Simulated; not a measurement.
# Sr2InTiO6, PBE: a self-consistent calculation at fixed positions

Program: an electronic-structure code (development build), plane waves with its own PAW datasets. The cell is a known structure type with other elements put in, at an estimated volume. It was generated, and needn't be a real material.

## Input

Lengths are in Å, energies in eV and positions fractional. Keys for the starting density, mixing and convergence are left out.

```yaml
crystal:
  lattice:
    - [-2.910844, 2.904197, 4.101163]
    - [2.897952, -2.904197, 4.101163]
    - [2.910844, 2.904197, -4.101163]
  atoms:
    - { symbol: Sr, position: [0.249, 0.751, 0.502] }
    - { symbol: Sr, position: [0.751, 0.249, 0.498] }
    - { symbol: In, position: [0.0, 0.0, 0.0] }
    - { symbol: Ti, position: [0.5, 0.5, 0.0] }
    - { symbol: O, position: [0.251, 0.288, 0.037] }
    - { symbol: O, position: [0.749, 0.712, 0.963] }
    - { symbol: O, position: [0.2023, 0.2323, 0.502] }
    - { symbol: O, position: [0.2697, 0.7677, 0.97] }
    - { symbol: O, position: [0.7977, 0.7677, 0.498] }
    - { symbol: O, position: [0.7303, 0.2323, 0.03] }
kpoints:
  mp_grid: { grid: [4, 4, 5], shift: [0.5, 0.0, 0.0] }
magnetization:
  spin_polarized: false
scf:
  occupations: { method: fermi_dirac, width: 0.0146 }
  lower_state_search: "off"
hamiltonian:
  pseudopotentials: { kind: paw }
  xc: pbe
basis:
  ecutwfc: 420
```

## Result

- Free energy: -18599.0944 eV per cell, -1859.9094 eV per atom (its zero depends on the PAW datasets)
- Energy extrapolated to zero smearing: -18599.0904 eV per cell
- Valence electrons: 81
- k-points at the start of the run: 40
- Spin: not polarised

Electrons near each atom are the smooth valence density's integral over a sphere (radii in Å: Sr 1.40, In 1.40, Ti 1.40, O 0.95). The spheres may overlap, only waves up to 11 Å⁻¹ are summed, and the values aren't ionic charges.

| Atom | Electrons |
|---|---|
| Sr 1 | 8.00 |
| Sr 2 | 8.00 |
| In 3 | 12.03 |
| Ti 4 | 11.25 |
| O 5 | 5.64 |
| O 6 | 5.64 |
| O 7 | 5.63 |
| O 8 | 5.63 |
| O 9 | 5.63 |
| O 10 | 5.63 |

Long-wave Fourier components of the smooth valence density, as its integral over the cell times exp(-iG·r), in electrons:

| h k l | d, Å | Re | Im |
|---|---|---|---|
| 1 0 -1 | 4.744 | -3.90 | 0.00 |
| 1 0 0 | 4.740 | 2.59 | 0.00 |
| 0 1 -1 | 4.740 | 2.59 | 0.00 |
| 0 1 0 | 4.737 | 0.60 | 0.00 |
| 0 0 1 | 4.107 | 15.5 | 0.00 |
| 1 -1 0 | 4.107 | 15.5 | 0.00 |
| 1 1 -1 | 4.101 | 14.1 | 0.00 |
| 1 -1 -1 | 2.904 | 13.7 | 0.00 |
| 1 -1 1 | 2.904 | 14.6 | 0.00 |
| 1 1 -2 | 2.904 | 13.8 | 0.00 |
| 2 0 -1 | 2.904 | 13.8 | 0.00 |
| 0 2 -1 | 2.901 | 15.1 | 0.00 |
| 1 1 0 | 2.901 | 15.1 | 0.00 |
| 1 0 -2 | 2.478 | 2.71 | 0.00 |

This state isn't known to be the ground state.
